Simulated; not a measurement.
# Cs2O4Cu6, PBE +U: a self-consistent calculation at fixed positions

Program: an electronic-structure code (development build), plane waves with its own PAW datasets. The cell matches entry 1534985 of the Crystallography Open Database, at 0.974 times its volume per atom.

## Input

Lengths are in Å, energies in eV and positions fractional. Keys for the starting density, mixing and convergence are left out.

```yaml
crystal:
  lattice:
    - [10.40825031, 0.0, 0.0]
    - [-2.60206258, 4.50690125, 0.0]
    - [0.0, 0.0, 5.39444745]
  atoms:
    - { symbol: Cs, position: [0.0, 0.0, 0.5] }
    - { symbol: Cs, position: [0.5, 0.0, 0.5] }
    - { symbol: O, position: [0.16665, 0.6667, 0.19] }
    - { symbol: O, position: [0.66665, 0.6667, 0.19] }
    - { symbol: O, position: [0.33335, 0.3333, 0.81] }
    - { symbol: O, position: [0.83335, 0.3333, 0.81] }
    - { symbol: Cu, position: [0.25, 0.5, 0.0] }
    - { symbol: Cu, position: [0.75, 0.5, 0.0] }
    - { symbol: Cu, position: [0.25, 0.0, 0.0] }
    - { symbol: Cu, position: [0.75, 0.0, 0.0] }
    - { symbol: Cu, position: [0.0, 0.5, 0.0] }
    - { symbol: Cu, position: [0.5, 0.5, 0.0] }
kpoints:
  mp_grid: { grid: [2, 4, 4], shift: [0.0, 0.0, 0.5] }
magnetization:
  spin_polarized: true
scf:
  occupations: { method: fermi_dirac }
hamiltonian:
  pseudopotentials: { kind: paw }
  xc: pbe
  hubbard:
    projectors: all-electron-ortho-atomic
    sites: [{ species: Cu, l: d, u_eff: 5.89 }]
basis:
  ecutwfc: 420
```

## Result

- Free energy: -53356.3915 eV per cell, -4446.3660 eV per atom (its zero depends on the PAW datasets)
- Energy extrapolated to zero smearing: -53356.3914 eV per cell
- Valence electrons: 156
- k-points at the start of the run: 16
- Spin: collinear, with every site's spin moment under 0.01 μB

Electrons near each atom are the smooth valence density's integral over a sphere (radii in Å: Cs 1.40, O 0.95, Cu 1.40). The spheres may overlap, only waves up to 11 Å⁻¹ are summed, and the values aren't ionic charges.

| Atom | Electrons |
|---|---|
| Cs 1 | 6.68 |
| Cs 2 | 6.68 |
| O 3 | 5.71 |
| O 4 | 5.71 |
| O 5 | 5.71 |
| O 6 | 5.71 |
| Cu 7 | 19.32 |
| Cu 8 | 19.32 |
| Cu 9 | 19.32 |
| Cu 10 | 19.32 |
| Cu 11 | 19.32 |
| Cu 12 | 19.32 |

Long-wave Fourier components of the smooth valence density, as its integral over the cell times exp(-iG·r), in electrons:

| h k l | d, Å | Re | Im |
|---|---|---|---|
| 0 0 1 | 5.394 | 99.6 | 0.00 |
| 2 -1 0 | 4.507 | -33.5 | 0.00 |
| 2 0 0 | 4.507 | -33.5 | 0.00 |
| 0 1 0 | 4.507 | -33.5 | 0.00 |
| 2 -1 1 | 3.459 | -26.4 | 0.00 |
| 2 -1 -1 | 3.459 | -57.6 | 0.00 |
| 2 0 1 | 3.459 | -57.6 | 0.00 |
| 2 0 -1 | 3.459 | -26.4 | 0.00 |
| 0 1 1 | 3.459 | -26.4 | 0.00 |
| 0 1 -1 | 3.459 | -57.6 | 0.00 |
| 0 0 2 | 2.697 | 75.6 | 0.00 |
| 4 -1 0 | 2.602 | -7.03 | 0.00 |
| 2 -2 0 | 2.602 | -7.03 | 0.00 |
| 2 1 0 | 2.602 | -7.03 | 0.00 |

This state isn't known to be the ground state.
